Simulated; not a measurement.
# Si6Ir2, PBEsol: a self-consistent calculation at fixed positions

Program: an electronic-structure code (development build), plane waves with its own PAW datasets. The cell is a slab in vacuum. It was generated, and needn't be a real material.

## Input

Lengths are in Å, energies in eV and positions fractional. Keys for the starting density, mixing and convergence are left out.

```yaml
crystal:
  lattice:
    - [6.715536, 0.0, 0.0]
    - [-0.084069, 4.395263, 0.0]
    - [0.0, 0.0, 12.663502]
  atoms:
    - { symbol: Si, position: [0.099311, 0.722051, 0.050294] }
    - { symbol: Si, position: [0.589619, 0.29714, 0.256357] }
    - { symbol: Si, position: [0.055324, 0.500431, 0.171269] }
    - { symbol: Si, position: [0.579688, 0.804613, 0.237699] }
    - { symbol: Si, position: [0.062522, 0.237109, 0.053908] }
    - { symbol: Si, position: [0.582165, 0.973206, 0.096348] }
    - { symbol: Ir, position: [0.230807, 0.973705, 0.213009], spin: 1.0 }
    - { symbol: Ir, position: [0.745258, 0.503867, 0.091971], spin: 1.0 }
kpoints:
  mp_grid: { grid: [3, 4, 1], shift: [0.0, 0.5, 0.0] }
magnetization:
  spin_polarized: true
scf:
  occupations: { method: fermi_dirac, width: 0.0178 }
hamiltonian:
  pseudopotentials: { kind: paw }
  xc: pbesol
basis:
  ecutwfc: 420
```

## Result

- Free energy: -27316.1201 eV per cell, -3414.5150 eV per atom (its zero depends on the PAW datasets)
- Energy extrapolated to zero smearing: -27316.1178 eV per cell
- Valence electrons: 58
- k-points at the start of the run: 6
- Spin: collinear, with every site's spin moment under 0.01 μB

Electrons near each atom are the smooth valence density's integral over a sphere (radii in Å: Si 1.40, Ir 1.40). The spheres may overlap, only waves up to 11 Å⁻¹ are summed, and the values aren't ionic charges.

| Atom | Electrons |
|---|---|
| Si 1 | 4.22 |
| Si 2 | 3.58 |
| Si 3 | 4.65 |
| Si 4 | 4.16 |
| Si 5 | 4.15 |
| Si 6 | 3.85 |
| Ir 7 | 15.97 |
| Ir 8 | 16.26 |

Long-wave Fourier components of the smooth valence density, as the integral over the cell of the density times exp(-iG·r), in electrons:

| h k l | d, Å | Re | Im |
|---|---|---|---|
| 0 0 1 | 12.664 | 29.6 | -40.2 |
| 1 0 0 | 6.714 | 1.63 | 0.73 |
| 0 0 2 | 6.332 | -9.14 | -29.6 |
| 1 0 1 | 5.932 | -0.40 | 7.96 |
| 1 0 -1 | 5.932 | 8.13 | 6.25 |
| 1 0 2 | 4.606 | 9.05 | 11.4 |
| 1 0 -2 | 4.606 | -1.70 | 16.7 |
| 0 1 0 | 4.395 | -0.38 | 2.85 |
| 0 0 3 | 4.221 | -11.1 | -4.16 |
| 0 1 1 | 4.152 | -4.89 | -3.39 |
| 0 1 -1 | 4.152 | -9.65 | 5.89 |
| 1 -1 0 | 3.710 | -3.56 | -21.4 |
| 1 1 0 | 3.646 | 0.36 | -21.7 |
| 0 1 2 | 3.611 | -12.1 | 3.91 |

This state isn't known to be the ground state.
